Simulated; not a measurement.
# O14Sr2Al4B4, a composed functional: a self-consistent calculation at fixed positions

Program: an electronic-structure code (development build), plane waves with its own PAW datasets. The cell is strained, with displaced atoms. It was generated, and needn't be a real material.

## Input

Lengths are in Å, energies in eV and positions fractional. Keys for the starting density, mixing and convergence are left out.

```yaml
crystal:
  lattice:
    - [7.282029, 4.311737, 0.061097]
    - [-2.355675, 4.187605, 0.030058]
    - [-0.010584, -2.741374, 7.914055]
  atoms:
    - { symbol: O, position: [0.250223, 0.745087, 0.502874] }
    - { symbol: O, position: [0.750924, 0.250471, 0.498895] }
    - { symbol: O, position: [0.160596, 0.116705, 0.790243] }
    - { symbol: O, position: [0.661166, 0.623322, 0.79318] }
    - { symbol: O, position: [0.256847, 0.582685, 0.791099] }
    - { symbol: O, position: [0.756128, 0.078461, 0.791202] }
    - { symbol: O, position: [0.479293, 0.99415, 0.795942] }
    - { symbol: O, position: [0.980949, 0.497908, 0.796411] }
    - { symbol: O, position: [0.244345, 0.285033, 0.205331] }
    - { symbol: O, position: [0.745129, 0.782987, 0.210984] }
    - { symbol: O, position: [0.020267, 0.706147, 0.20787] }
    - { symbol: O, position: [0.521895, 0.200584, 0.206725] }
    - { symbol: O, position: [0.337311, 0.827629, 0.2062] }
    - { symbol: O, position: [0.83766, 0.327531, 0.210058] }
    - { symbol: Sr, position: [0.999449, 0.003408, 0.001494] }
    - { symbol: Sr, position: [0.499679, 0.50211, 0.002382] }
    - { symbol: Al, position: [0.284259, 0.85638, 0.710824] }
    - { symbol: Al, position: [0.78545, 0.353309, 0.709496] }
    - { symbol: Al, position: [0.215075, 0.640692, 0.289429] }
    - { symbol: Al, position: [0.711829, 0.142489, 0.290786] }
    - { symbol: B, position: [0.369079, 0.104575, 0.204614] }
    - { symbol: B, position: [0.869745, 0.601154, 0.204539] }
    - { symbol: B, position: [0.132906, 0.397768, 0.796398] }
    - { symbol: B, position: [0.635458, 0.896528, 0.794431] }
kpoints:
  mp_grid: { grid: [2, 4, 3], shift: [0.5, 0.5, 0.5] }
magnetization:
  spin_polarized: false
scf:
  occupations: { method: methfessel_paxton, width: 0.0717 }
  lower_state_search: "off"
hamiltonian:
  pseudopotentials: { kind: paw }
  xc:
    exchange: { pbe: { weight: 1.0, kappa: 1.056, mu: 0.1019 } }
    correlation: pbesol
basis:
  ecutwfc: 420
```

## Result

- Free energy: -17509.6806 eV per cell, -729.5700 eV per atom (its zero depends on the PAW datasets)
- Energy extrapolated to zero smearing: -17509.6806 eV per cell
- Valence electrons: 128
- k-points at the start of the run: 12
- Spin: not polarised

Electrons near each atom are the smooth valence density's integral over a sphere (radii in Å: O 0.95, Sr 1.40, Al 1.40, B 1.15). The spheres may overlap, only waves up to 11 Å⁻¹ are summed, and the values aren't ionic charges.

| Atom | Electrons |
|---|---|
| O 1 | 5.86 |
| O 2 | 5.88 |
| O 3 | 5.99 |
| O 4 | 6.00 |
| O 5 | 5.95 |
| O 6 | 5.97 |
| O 7 | 5.92 |
| O 8 | 5.94 |
| O 9 | 5.99 |
| O 10 | 5.98 |
| O 11 | 5.95 |
| O 12 | 5.96 |
| O 13 | 5.96 |
| O 14 | 5.96 |
| Sr 15 | 8.05 |
| Sr 16 | 8.05 |
| Al 17 | 5.42 |
| Al 18 | 5.06 |
| Al 19 | 5.04 |
| Al 20 | 5.27 |
| B 21 | 5.46 |
| B 22 | 5.50 |
| B 23 | 5.37 |
| B 24 | 5.53 |

Long-wave Fourier components of the smooth valence density, as its integral over the cell times exp(-iG·r), in electrons:

| h k l | d, Å | Re | Im |
|---|---|---|---|
| 1 0 0 | 8.350 | 0.08 | 0.02 |
| 0 0 1 | 7.938 | 24.2 | -0.17 |
| 1 0 -1 | 6.281 | -0.48 | -0.26 |
| 1 0 1 | 5.339 | 0.22 | -0.23 |
| 0 1 0 | 4.613 | 0.13 | 0.41 |
| 0 1 -1 | 4.582 | 0.67 | -0.18 |
| 2 0 0 | 4.175 | -12.7 | 0.05 |
| 1 1 -1 | 4.140 | -12.5 | -0.02 |
| 1 -1 0 | 4.079 | -12.2 | -0.20 |
| 1 1 0 | 3.998 | 5.61 | 0.35 |
| 0 0 2 | 3.969 | -39.8 | -0.11 |
| 2 0 -1 | 3.968 | 5.46 | 0.23 |
| 1 -1 1 | 3.904 | 4.72 | -0.68 |
| 1 0 -2 | 3.832 | 0.72 | -0.37 |

This state isn't known to be the ground state.
